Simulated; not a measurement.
# Cl2Si2N2H10, r2SCAN: a self-consistent calculation at fixed positions

Program: an electronic-structure code (development build), plane waves with its own PAW datasets. The cell is a known structure type with other elements put in, then strained and with its atoms displaced. It was generated, and needn't be a real material.

## Input

Lengths are in Å, energies in eV and positions fractional. Keys for the starting density, mixing and convergence are left out.

```yaml
crystal:
  lattice:
    - [3.50223, 3.1073, 0.005235]
    - [3.498957, -3.103596, 0.010956]
    - [-0.020028, 0.008008, -8.762832]
  atoms:
    - { symbol: Cl, position: [0.635201, 0.35554, 0.16119] }
    - { symbol: Cl, position: [0.335824, 0.635335, 0.653904] }
    - { symbol: Si, position: [0.87809, 0.129508, 0.96794] }
    - { symbol: Si, position: [0.162248, 0.842916, 0.478951] }
    - { symbol: "N", position: [0.111564, 0.900885, 0.055337] }
    - { symbol: "N", position: [0.914666, 0.097331, 0.544042] }
    - { symbol: H, position: [0.980018, 0.335549, 0.906412] }
    - { symbol: H, position: [0.997857, 0.689149, 0.406001] }
    - { symbol: H, position: [0.701374, 0.045386, 0.900976] }
    - { symbol: H, position: [0.310833, 0.969102, 0.4029] }
    - { symbol: H, position: [0.206877, 0.795193, 0.953857] }
    - { symbol: H, position: [0.774679, 0.22191, 0.449233] }
    - { symbol: H, position: [0.004164, 0.737507, 0.099729] }
    - { symbol: H, position: [0.990056, 0.261128, 0.634662] }
    - { symbol: H, position: [0.274671, 0.018829, 0.124705] }
    - { symbol: H, position: [0.73348, 0.999217, 0.611374] }
kpoints:
  mp_grid: { grid: [4, 4, 2], shift: [0.5, 0.5, 0.5] }
magnetization:
  spin_polarized: false
scf:
  occupations: { method: fermi_dirac }
  lower_state_search: "off"
hamiltonian:
  pseudopotentials: { kind: paw }
  xc: r2scan
basis:
  ecutwfc: 500
```

## Result

- Free energy: -4369.1527 eV per cell, -273.0720 eV per atom (its zero depends on the PAW datasets)
- Energy extrapolated to zero smearing: -4369.0822 eV per cell
- Valence electrons: 42
- k-points at the start of the run: 16
- Spin: not polarised

Electrons near each atom are the smooth valence density's integral over a sphere (radii in Å: Cl 1.28, Si 1.40, N 1.02, H 0.66). The spheres may overlap, only waves up to 11 Å⁻¹ are summed, and the values aren't ionic charges.

| Atom | Electrons |
|---|---|
| Cl 1 | 6.25 |
| Cl 2 | 6.39 |
| Si 3 | 5.34 |
| Si 4 | 5.54 |
| N 5 | 5.55 |
| N 6 | 5.34 |
| H 7 | 0.89 |
| H 8 | 0.88 |
| H 9 | 0.99 |
| H 10 | 0.96 |
| H 11 | 0.82 |
| H 12 | 0.70 |
| H 13 | 0.89 |
| H 14 | 0.69 |
| H 15 | 0.70 |
| H 16 | 0.71 |

Long-wave Fourier components of the smooth valence density, as its integral over the cell times exp(-iG·r), in electrons:

| h k l | d, Å | Re | Im |
|---|---|---|---|
| 0 0 1 | 8.763 | -0.29 | -0.18 |
| 1 0 0 | 4.649 | 6.26 | -1.19 |
| 0 1 0 | 4.644 | 5.64 | -0.14 |
| 0 0 2 | 4.381 | 9.28 | -11.3 |
| 0 1 -1 | 4.111 | 2.99 | -1.87 |
| 1 0 -1 | 4.109 | -3.16 | 0.86 |
| 1 0 1 | 4.104 | 2.80 | 2.90 |
| 0 1 1 | 4.096 | -2.44 | -2.14 |
| 1 1 0 | 3.501 | 18.9 | 0.35 |
| 1 1 -1 | 3.256 | 0.34 | -0.05 |
| 1 1 1 | 3.246 | -0.62 | -0.43 |
| 0 1 -2 | 3.194 | 8.18 | -1.00 |
| 1 0 -2 | 3.191 | 9.78 | -1.85 |
| 1 0 2 | 3.186 | 7.30 | 1.03 |

This state isn't known to be the ground state.
